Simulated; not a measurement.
# O6F2K6C2, a composed functional: a self-consistent calculation at fixed positions

Program: an electronic-structure code (development build), plane waves with its own PAW datasets. The cell is strained, with displaced atoms. It was generated, and needn't be a real material.

## Input

Lengths are in Å, energies in eV and positions fractional. Keys for the starting density, mixing and convergence are left out.

```yaml
crystal:
  lattice:
    - [3.805523, 2.217833, 5.657923]
    - [-3.776133, 2.25663, 5.622766]
    - [0.048295, -4.337646, 5.586723]
  atoms:
    - { symbol: O, position: [0.940136, 0.757718, 0.564747] }
    - { symbol: O, position: [0.560966, 0.915288, 0.745172] }
    - { symbol: O, position: [0.757332, 0.559681, 0.920441] }
    - { symbol: O, position: [0.08379, 0.22637, 0.446554] }
    - { symbol: O, position: [0.426177, 0.064053, 0.273343] }
    - { symbol: O, position: [0.251176, 0.411815, 0.070756] }
    - { symbol: F, position: [0.993507, 0.003979, 0.016137] }
    - { symbol: F, position: [0.51853, 0.508744, 0.481608] }
    - { symbol: K, position: [0.326275, 0.758126, 0.186611] }
    - { symbol: K, position: [0.18903, 0.318725, 0.732171] }
    - { symbol: K, position: [0.73208, 0.198684, 0.330601] }
    - { symbol: K, position: [0.669434, 0.274232, 0.799703] }
    - { symbol: K, position: [0.800899, 0.678398, 0.259293] }
    - { symbol: K, position: [0.260473, 0.804384, 0.674765] }
    - { symbol: C, position: [0.74685, 0.753665, 0.754566] }
    - { symbol: C, position: [0.240418, 0.255385, 0.250465] }
kpoints:
  mp_grid: { grid: [3, 3, 3], shift: [0.0, 0.0, 0.5] }
magnetization:
  spin_polarized: false
scf:
  occupations: { method: methfessel_paxton, width: 0.0201 }
  lower_state_search: "off"
hamiltonian:
  pseudopotentials: { kind: paw }
  xc:
    exchange: { pbe: { weight: 1.0, kappa: 1.194, mu: 0.1981 } }
    correlation: pbesol
basis:
  ecutwfc: 420
```

## Result

- Free energy: -14767.8141 eV per cell, -922.9884 eV per atom (its zero depends on the PAW datasets)
- Energy extrapolated to zero smearing: -14767.8141 eV per cell
- Valence electrons: 112
- k-points at the start of the run: 14
- Spin: not polarised

Electrons near each atom are the smooth valence density's integral over a sphere (radii in Å: O 0.95, F 0.96, K 1.40, C 1.06). The spheres may overlap, only waves up to 11 Å⁻¹ are summed, and the values aren't ionic charges.

| Atom | Electrons |
|---|---|
| O 1 | 5.71 |
| O 2 | 5.85 |
| O 3 | 5.79 |
| O 4 | 5.84 |
| O 5 | 5.75 |
| O 6 | 5.91 |
| F 7 | 6.68 |
| F 8 | 6.73 |
| K 9 | 7.85 |
| K 10 | 7.84 |
| K 11 | 7.87 |
| K 12 | 7.85 |
| K 13 | 7.86 |
| K 14 | 7.86 |
| C 15 | 4.97 |
| C 16 | 5.26 |

Long-wave Fourier components of the smooth valence density, as the integral over the cell of the density times exp(-iG·r), in electrons:

| h k l | d, Å | Re | Im |
|---|---|---|---|
| 0 1 0 | 6.144 | -1.02 | 0.00 |
| 1 0 0 | 6.130 | -2.96 | -0.07 |
| 0 0 1 | 6.091 | -4.53 | -0.51 |
| 1 1 1 | 5.622 | -1.30 | -0.07 |
| 1 1 0 | 5.226 | -1.44 | -4.05 |
| 1 0 1 | 5.196 | -0.53 | 0.89 |
| 0 1 1 | 5.127 | -2.62 | -1.61 |
| 0 1 -1 | 3.811 | 3.90 | 1.70 |
| 1 -1 0 | 3.791 | 6.74 | -2.13 |
| 1 0 -1 | 3.777 | 5.88 | -0.53 |
| 2 1 1 | 3.570 | 24.8 | -1.40 |
| 1 2 1 | 3.553 | 26.7 | -2.47 |
| 1 1 2 | 3.523 | 25.1 | 0.48 |
| 1 -1 1 | 3.237 | 0.15 | -0.31 |

This state isn't known to be the ground state.
